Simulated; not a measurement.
# H4Ca8N4, a composed functional: a self-consistent calculation at fixed positions

Program: an electronic-structure code (development build), plane waves with its own PAW datasets. The cell is strained, with displaced atoms. It was generated, and needn't be a real material.

## Input

Lengths are in Å, energies in eV and positions fractional. Keys for the starting density, mixing and convergence are left out.

```yaml
crystal:
  lattice:
    - [-0.219828, 5.113532, 5.150734]
    - [4.897577, -0.065069, 4.995975]
    - [4.997898, 5.059094, -0.16539]
  atoms:
    - { symbol: H, position: [0.983576, 0.997871, 0.000832] }
    - { symbol: H, position: [0.492209, 0.970812, 0.00877] }
    - { symbol: H, position: [0.956859, 0.013848, 0.494628] }
    - { symbol: H, position: [0.014393, 0.47456, 0.984388] }
    - { symbol: Ca, position: [0.235914, 0.20972, 0.294345] }
    - { symbol: Ca, position: [0.209849, 0.756012, 0.792069] }
    - { symbol: Ca, position: [0.243312, 0.249722, 0.789998] }
    - { symbol: Ca, position: [0.731829, 0.275923, 0.782437] }
    - { symbol: Ca, position: [0.733844, 0.220371, 0.311519] }
    - { symbol: Ca, position: [0.732603, 0.72782, 0.796205] }
    - { symbol: Ca, position: [0.258201, 0.726178, 0.259016] }
    - { symbol: Ca, position: [0.793087, 0.703239, 0.239424] }
    - { symbol: "N", position: [0.50577, 0.50702, 0.524734] }
    - { symbol: "N", position: [0.977959, 0.489488, 0.535027] }
    - { symbol: "N", position: [0.504233, 0.455675, 0.038383] }
    - { symbol: "N", position: [0.487465, 0.991658, 0.489994] }
kpoints:
  mp_grid: { grid: [3, 3, 3], shift: [0.5, 0.5, 0.0] }
magnetization:
  spin_polarized: false
scf:
  occupations: { method: fermi_dirac }
  lower_state_search: "off"
hamiltonian:
  pseudopotentials: { kind: paw }
  xc: { exchange: slater, correlation: lyp }
basis:
  ecutwfc: 420
```

## Result

- Free energy: -15559.7140 eV per cell, -972.4821 eV per atom (its zero depends on the PAW datasets)
- Energy extrapolated to zero smearing: -15559.6220 eV per cell
- Valence electrons: 104
- k-points at the start of the run: 14
- Spin: not polarised

Electrons near each atom are the smooth valence density's integral over a sphere (radii in Å: H 0.66, Ca 1.40, N 1.02). The spheres may overlap, only waves up to 11 Å⁻¹ are summed, and the values aren't ionic charges.

| Atom | Electrons |
|---|---|
| H 1 | 0.60 |
| H 2 | 0.60 |
| H 3 | 0.60 |
| H 4 | 0.62 |
| Ca 5 | 8.58 |
| Ca 6 | 8.48 |
| Ca 7 | 8.49 |
| Ca 8 | 8.70 |
| Ca 9 | 8.58 |
| Ca 10 | 8.52 |
| Ca 11 | 8.51 |
| Ca 12 | 8.52 |
| N 13 | 4.52 |
| N 14 | 4.56 |
| N 15 | 4.59 |
| N 16 | 4.51 |

Long-wave Fourier components of the smooth valence density, as its integral over the cell times exp(-iG·r), in electrons:

| h k l | d, Å | Re | Im |
|---|---|---|---|
| 1 0 0 | 6.066 | -5.73 | 0.71 |
| 0 0 1 | 5.979 | -4.94 | 0.27 |
| 0 1 0 | 5.825 | -9.83 | -1.32 |
| 1 1 1 | 5.726 | 6.64 | 1.51 |
| 1 1 0 | 5.148 | 0.17 | -1.56 |
| 1 0 1 | 5.118 | -0.34 | 0.17 |
| 0 1 1 | 5.049 | -0.76 | 1.55 |
| 1 0 -1 | 3.723 | 1.28 | -1.16 |
| 1 -1 0 | 3.638 | -0.66 | -7.14 |
| 0 1 -1 | 3.635 | -1.87 | 6.22 |
| 2 1 1 | 3.624 | 0.04 | 4.25 |
| 1 1 2 | 3.553 | 0.32 | 0.10 |
| 1 2 1 | 3.497 | -0.39 | -1.31 |
| 2 1 0 | 3.157 | -7.70 | 0.15 |

This state isn't known to be the ground state.
